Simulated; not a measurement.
# Co2Sc2O4, PBE +U: a self-consistent calculation at fixed positions

Program: an electronic-structure code (development build), plane waves with its own PAW datasets. The cell is a known structure type with other elements put in, at an estimated volume. It was generated, and needn't be a real material.

## Input

Lengths are in Å, energies in eV and positions fractional. Keys for the starting density, mixing and convergence are left out.

```yaml
crystal:
  lattice:
    - [3.13637638, 0.0, 0.0]
    - [-1.56818869, 2.71618415, 0.0]
    - [0.0, 0.0, 11.1254927]
  atoms:
    - { symbol: Co, position: [0.3333, 0.6667, 0.25] }
    - { symbol: Co, position: [0.6666, 0.3333, 0.75] }
    - { symbol: Sc, position: [0.0, 0.0, 0.0] }
    - { symbol: Sc, position: [0.0, 0.0, 0.5] }
    - { symbol: O, position: [0.3333, 0.6667, 0.08941] }
    - { symbol: O, position: [0.6666, 0.3333, 0.58941] }
    - { symbol: O, position: [0.3333, 0.6667, 0.41059] }
    - { symbol: O, position: [0.6667, 0.3334, 0.91059] }
kpoints:
  mp_grid: { grid: [7, 7, 2], shift: [0.0, 0.0, 0.0] }
magnetization:
  spin_polarized: false
scf:
  occupations: { method: cold, width: 0.0176 }
hamiltonian:
  pseudopotentials: { kind: paw }
  xc: pbe
  hubbard:
    projectors: all-electron-ortho-atomic
    sites: [{ species: Co, l: d, u_eff: 4.13 }]
basis:
  ecutwfc: 420
```

## Result

- Free energy: -16794.1350 eV per cell, -2099.2669 eV per atom (its zero depends on the PAW datasets)
- Energy extrapolated to zero smearing: -16794.1348 eV per cell
- Valence electrons: 80
- k-points at the start of the run: 50
- Spin: not polarised

Electrons near each atom are the smooth valence density's integral over a sphere (radii in Å: Co 1.39, Sc 1.40, O 0.95). The spheres may overlap, only waves up to 11 Å⁻¹ are summed, and the values aren't ionic charges.

| Atom | Electrons |
|---|---|
| Co 1 | 17.14 |
| Co 2 | 17.14 |
| Sc 3 | 10.34 |
| Sc 4 | 10.34 |
| O 5 | 5.84 |
| O 6 | 5.84 |
| O 7 | 5.84 |
| O 8 | 5.84 |

Eigenvalues of the Hubbard occupation matrices (for one spin):

- Co 1 3d: 0.35 0.59 0.96 0.99 0.99
- Co 2 3d: 0.35 0.59 0.96 0.99 0.99

Long-wave Fourier components of the smooth valence density, as its integral over the cell times exp(-iG·r), in electrons:

| h k l | d, Å | Re | Im |
|---|---|---|---|
| 0 0 2 | 5.563 | -3.02 | 0.00 |
| 0 0 4 | 2.781 | 25.4 | 0.00 |
| 0 1 0 | 2.716 | -8.78 | 0.00 |
| 1 -1 0 | 2.716 | -8.79 | -0.01 |
| 1 0 0 | 2.716 | -8.80 | 0.00 |
| 0 1 1 | 2.639 | 27.9 | 0.00 |
| 0 1 -1 | 2.639 | -27.9 | 0.00 |
| 1 -1 1 | 2.639 | 27.9 | 0.01 |
| 1 -1 -1 | 2.639 | -27.9 | -0.01 |
| 1 0 1 | 2.639 | -27.9 | -0.01 |
| 1 0 -1 | 2.639 | 27.9 | 0.01 |
| 0 1 2 | 2.441 | 18.2 | 0.00 |
| 0 1 -2 | 2.441 | 18.2 | 0.00 |
| 1 -1 2 | 2.441 | 18.2 | 0.00 |

This state isn't known to be the ground state.
